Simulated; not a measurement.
# Si16Ca8Ni16, revPBE: a self-consistent calculation at fixed positions

Program: an electronic-structure code (development build), plane waves with its own PAW datasets. The cell is a slab in vacuum. It was generated, and needn't be a real material.

## Input

Lengths are in Å, energies in eV and positions fractional. Keys for the starting density, mixing and convergence are left out.

```yaml
crystal:
  lattice:
    - [5.505856, 0.0, 0.0]
    - [1.353484, 3.579184, 0.0]
    - [0.0, 0.0, 36.312146]
  atoms:
    - { symbol: Si, position: [0.380337, 0.341106, 0.047056] }
    - { symbol: Si, position: [0.633066, 0.141532, 0.144288] }
    - { symbol: Si, position: [0.991113, 0.9597, 0.242159] }
    - { symbol: Si, position: [0.248894, 0.847114, 0.339361] }
    - { symbol: Si, position: [0.503693, 0.671955, 0.433751] }
    - { symbol: Si, position: [0.794878, 0.575143, 0.533721] }
    - { symbol: Si, position: [0.085736, 0.341006, 0.631968] }
    - { symbol: Si, position: [0.368381, 0.208235, 0.727399] }
    - { symbol: Si, position: [0.996559, 0.430122, 0.068811] }
    - { symbol: Si, position: [0.293131, 0.309828, 0.166185] }
    - { symbol: Si, position: [0.553736, 0.178434, 0.265633] }
    - { symbol: Si, position: [0.867359, 0.988095, 0.364171] }
    - { symbol: Si, position: [0.127893, 0.843545, 0.458404] }
    - { symbol: Si, position: [0.39535, 0.717905, 0.556193] }
    - { symbol: Si, position: [0.69927, 0.542636, 0.654404] }
    - { symbol: Si, position: [0.941815, 0.453354, 0.751784] }
    - { symbol: Ca, position: [0.023894, 0.971871, 0.013419] }
    - { symbol: Ca, position: [0.333417, 0.80568, 0.110277] }
    - { symbol: Ca, position: [0.579683, 0.682411, 0.20598] }
    - { symbol: Ca, position: [0.896883, 0.537617, 0.300328] }
    - { symbol: Ca, position: [0.19033, 0.357287, 0.399207] }
    - { symbol: Ca, position: [0.457605, 0.176484, 0.497042] }
    - { symbol: Ca, position: [0.768245, 0.996528, 0.594641] }
    - { symbol: Ca, position: [0.081562, 0.861615, 0.688719] }
    - { symbol: Ni, position: [0.604025, 0.690493, 0.034081] }
    - { symbol: Ni, position: [0.885883, 0.596345, 0.137647] }
    - { symbol: Ni, position: [0.170936, 0.367335, 0.227627] }
    - { symbol: Ni, position: [0.465308, 0.183322, 0.330018] }
    - { symbol: Ni, position: [0.731976, 0.081492, 0.424567] }
    - { symbol: Ni, position: [0.035396, 0.973639, 0.519582] }
    - { symbol: Ni, position: [0.331281, 0.717787, 0.618243] }
    - { symbol: Ni, position: [0.594599, 0.614508, 0.715576] }
    - { symbol: Ni, position: [0.755277, 0.132455, 0.081299] }
    - { symbol: Ni, position: [0.048818, 0.925419, 0.182888] }
    - { symbol: Ni, position: [0.270241, 0.799359, 0.279008] }
    - { symbol: Ni, position: [0.611675, 0.66913, 0.37587] }
    - { symbol: Ni, position: [0.887848, 0.465871, 0.472062] }
    - { symbol: Ni, position: [0.162338, 0.356255, 0.569465] }
    - { symbol: Ni, position: [0.471026, 0.170731, 0.668922] }
    - { symbol: Ni, position: [0.756375, 0.021816, 0.76237] }
kpoints:
  mp_grid: { grid: [4, 5, 1], shift: [0.5, 0.0, 0.0] }
magnetization:
  spin_polarized: false
scf:
  occupations: { method: fermi_dirac }
  lower_state_search: "off"
hamiltonian:
  pseudopotentials: { kind: paw }
  xc: revpbe
basis:
  ecutwfc: 420
```

## Result

- Free energy: -118272.0810 eV per cell, -2956.8020 eV per atom (its zero depends on the PAW datasets)
- Energy extrapolated to zero smearing: -118271.6770 eV per cell
- Valence electrons: 432
- k-points at the start of the run: 10
- Spin: not polarised

Electrons near each atom are the smooth valence density's integral over a sphere (radii in Å: Si 1.40, Ca 1.40, Ni 1.38). The spheres may overlap, only waves up to 11 Å⁻¹ are summed, and the values aren't ionic charges.

| Atom | Electrons |
|---|---|
| Si 1 | 3.86 |
| Si 2 | 4.31 |
| Si 3 | 4.52 |
| Si 4 | 4.22 |
| Si 5 | 4.12 |
| Si 6 | 3.90 |
| Si 7 | 3.92 |
| Si 8 | 3.82 |
| Si 9 | 4.00 |
| Si 10 | 4.21 |
| Si 11 | 3.59 |
| Si 12 | 3.91 |
| Si 13 | 3.93 |
| Si 14 | 3.91 |
| Si 15 | 3.97 |
| Si 16 | 3.78 |
| Ca 17 | 8.61 |
| Ca 18 | 8.79 |
| Ca 19 | 8.73 |
| Ca 20 | 8.74 |
| Ca 21 | 8.82 |
| Ca 22 | 8.75 |
| Ca 23 | 8.77 |
| Ca 24 | 8.76 |
| Ni 25 | 17.81 |
| Ni 26 | 17.95 |
| Ni 27 | 18.21 |
| Ni 28 | 18.09 |
| Ni 29 | 18.10 |
| Ni 30 | 18.08 |
| Ni 31 | 18.03 |
| Ni 32 | 18.16 |
| Ni 33 | 18.05 |
| Ni 34 | 18.05 |
| Ni 35 | 18.26 |
| Ni 36 | 18.16 |
| Ni 37 | 18.01 |
| Ni 38 | 18.08 |
| Ni 39 | 18.14 |
| Ni 40 | 17.80 |

Long-wave Fourier components of the smooth valence density, as its integral over the cell times exp(-iG·r), in electrons:

| h k l | d, Å | Re | Im |
|---|---|---|---|
| 0 0 1 | 36.312 | -88.5 | -72.2 |
| 0 0 2 | 18.156 | -17.4 | -83.5 |
| 0 0 3 | 12.104 | 23.3 | -44.3 |
| 0 0 4 | 9.078 | 14.6 | -0.28 |
| 0 0 5 | 7.262 | -6.32 | -3.49 |
| 0 0 6 | 6.052 | -7.97 | -26.0 |
| 0 0 7 | 5.187 | 1.29 | -26.1 |
| 1 0 0 | 5.150 | -2.87 | 18.1 |
| 1 0 1 | 5.099 | -7.72 | -0.59 |
| 1 0 -1 | 5.099 | 17.0 | 43.3 |
| 1 0 2 | 4.955 | 4.50 | 4.06 |
| 1 0 -2 | 4.955 | 44.4 | 42.9 |
| 1 0 3 | 4.739 | 18.8 | 19.4 |
| 1 0 -3 | 4.739 | -185 | -35.9 |

This state isn't known to be the ground state.
